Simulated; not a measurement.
# O6Ga4, PBEsol: a self-consistent calculation at fixed positions

Program: an electronic-structure code (development build), plane waves with its own PAW datasets. The cell is a known structure type with other elements put in, then strained and with its atoms displaced. It was generated, and needn't be a real material.

## Input

Lengths are in Å, energies in eV and positions fractional. Keys for the starting density, mixing and convergence are left out.

```yaml
crystal:
  lattice:
    - [1.634869, 2.805033, 0.011762]
    - [-1.584803, 2.776127, -0.002161]
    - [0.050639, 0.020161, 11.761139]
  atoms:
    - { symbol: O, position: [0.357319, 0.282335, 0.09318] }
    - { symbol: O, position: [0.664176, 0.713509, 0.576907] }
    - { symbol: O, position: [0.35158, 0.308671, 0.413306] }
    - { symbol: O, position: [0.650797, 0.69146, 0.913514] }
    - { symbol: O, position: [0.969983, 0.977329, 0.231689] }
    - { symbol: O, position: [0.963028, 0.014461, 0.739265] }
    - { symbol: Ga, position: [0.362818, 0.31603, 0.252361] }
    - { symbol: Ga, position: [0.703852, 0.638786, 0.746765] }
    - { symbol: Ga, position: [0.021392, 0.942958, 0.994007] }
    - { symbol: Ga, position: [0.980098, 0.044943, 0.482025] }
kpoints:
  mp_grid: { grid: [6, 6, 2], shift: [0.5, 0.5, 0.5] }
magnetization:
  spin_polarized: false
scf:
  occupations: { method: gaussian, width: 0.2136 }
  lower_state_search: "off"
hamiltonian:
  pseudopotentials: { kind: paw }
  xc: pbesol
basis:
  ecutwfc: 420
```

## Result

- Free energy: -18339.1713 eV per cell, -1833.9171 eV per atom (its zero depends on the PAW datasets)
- Energy extrapolated to zero smearing: -18339.1713 eV per cell
- Valence electrons: 88
- k-points at the start of the run: 36
- Spin: not polarised

Electrons near each atom are the smooth valence density's integral over a sphere (radii in Å: O 0.95, Ga 1.40). The spheres may overlap, only waves up to 11 Å⁻¹ are summed, and the values aren't ionic charges.

| Atom | Electrons |
|---|---|
| O 1 | 5.66 |
| O 2 | 5.64 |
| O 3 | 5.75 |
| O 4 | 5.69 |
| O 5 | 5.84 |
| O 6 | 5.85 |
| Ga 7 | 13.72 |
| Ga 8 | 13.49 |
| Ga 9 | 12.14 |
| Ga 10 | 12.37 |

Long-wave Fourier components of the smooth valence density, as its integral over the cell times exp(-iG·r), in electrons:

| h k l | d, Å | Re | Im |
|---|---|---|---|
| 0 0 1 | 11.761 | -0.38 | -1.44 |
| 0 0 2 | 5.880 | -0.72 | 1.26 |
| 0 0 3 | 3.920 | -0.68 | -2.30 |
| 0 0 4 | 2.940 | 33.0 | 8.38 |
| 1 0 0 | 2.810 | 7.61 | 3.85 |
| 1 1 0 | 2.790 | 6.40 | 3.53 |
| 0 1 0 | 2.767 | 11.0 | -0.49 |
| 1 0 1 | 2.739 | -21.7 | 0.58 |
| 1 0 -1 | 2.728 | 21.9 | -5.28 |
| 1 1 1 | 2.717 | 22.9 | 1.24 |
| 1 1 -1 | 2.713 | -21.5 | 3.92 |
| 0 1 -1 | 2.697 | 22.2 | 7.61 |
| 0 1 1 | 2.690 | -21.5 | 2.48 |
| 1 0 2 | 2.545 | 12.3 | -1.89 |

This state isn't known to be the ground state.
